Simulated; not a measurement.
# N2H12B2, r2SCAN: a self-consistent calculation at fixed positions

Program: an electronic-structure code (development build), plane waves with its own PAW datasets. The cell matches entry 4116439 of the Crystallography Open Database, at 1.037 times its volume per atom.

## Input

Lengths are in Å, energies in eV and positions fractional. Keys for the starting density, mixing and convergence are left out.

```yaml
crystal:
  lattice:
    - [5.461417, 0.0, 0.0]
    - [0.0, 4.947163, 0.0]
    - [0.0, 0.0, 5.047382]
  atoms:
    - { symbol: "N", position: [0.0, 0.235, 0.314] }
    - { symbol: "N", position: [0.5, 0.765, 0.814] }
    - { symbol: H, position: [0.0, 0.453, 0.341] }
    - { symbol: H, position: [0.5, 0.547, 0.841] }
    - { symbol: H, position: [0.14, 0.148, 0.397] }
    - { symbol: H, position: [0.36, 0.852, 0.897] }
    - { symbol: H, position: [0.86, 0.148, 0.397] }
    - { symbol: H, position: [0.64, 0.852, 0.897] }
    - { symbol: B, position: [0.0, 0.185, 0.0] }
    - { symbol: B, position: [0.5, 0.815, 0.5] }
    - { symbol: H, position: [0.0, 0.957, 0.94] }
    - { symbol: H, position: [0.5, 0.043, 0.44] }
    - { symbol: H, position: [0.185, 0.264, 0.9] }
    - { symbol: H, position: [0.315, 0.736, 0.4] }
    - { symbol: H, position: [0.815, 0.264, 0.9] }
    - { symbol: H, position: [0.685, 0.736, 0.4] }
kpoints:
  mp_grid: { grid: [4, 4, 4], shift: [0.0, 0.5, 0.0] }
magnetization:
  spin_polarized: false
scf:
  occupations: { method: fermi_dirac }
  lower_state_search: "off"
hamiltonian:
  pseudopotentials: { kind: paw }
  xc: r2scan
basis:
  ecutwfc: 500
```

## Result

- Free energy: -1277.9170 eV per cell, -79.8698 eV per atom (its zero depends on the PAW datasets)
- Energy extrapolated to zero smearing: -1277.9170 eV per cell
- Valence electrons: 28
- k-points at the start of the run: 18
- Spin: not polarised

Electrons near each atom are the smooth valence density's integral over a sphere (radii in Å: N 1.02, H 0.66, B 1.15). The spheres may overlap, only waves up to 11 Å⁻¹ are summed, and the values aren't ionic charges.

| Atom | Electrons |
|---|---|
| N 1 | 5.63 |
| N 2 | 5.63 |
| H 3 | 0.82 |
| H 4 | 0.82 |
| H 5 | 1.04 |
| H 6 | 1.04 |
| H 7 | 1.04 |
| H 8 | 1.04 |
| B 9 | 3.76 |
| B 10 | 3.76 |
| H 11 | 0.83 |
| H 12 | 0.83 |
| H 13 | 0.81 |
| H 14 | 0.81 |
| H 15 | 0.81 |
| H 16 | 0.81 |

Long-wave Fourier components of the smooth valence density, as its integral over the cell times exp(-iG·r), in electrons:

| h k l | d, Å | Re | Im |
|---|---|---|---|
| 0 1 0 | 4.947 | 4.41 | 0.00 |
| 1 0 1 | 3.707 | 1.25 | -7.70 |
| 1 0 -1 | 3.707 | 1.25 | 7.70 |
| 1 1 0 | 3.667 | 0.00 | -13.7 |
| 1 -1 0 | 3.667 | 0.00 | 13.7 |
| 0 1 1 | 3.533 | -6.71 | -0.58 |
| 0 1 -1 | 3.533 | 6.71 | -0.58 |
| 1 1 1 | 2.966 | 1.99 | 0.14 |
| 1 1 -1 | 2.966 | 1.99 | -0.14 |
| 1 -1 1 | 2.966 | 1.99 | 0.14 |
| 1 -1 -1 | 2.966 | 1.99 | -0.14 |
| 2 0 0 | 2.731 | 8.88 | 0.00 |
| 0 0 2 | 2.524 | 0.06 | 10.4 |
| 0 2 0 | 2.474 | -8.15 | 0.00 |

This state isn't known to be the ground state.
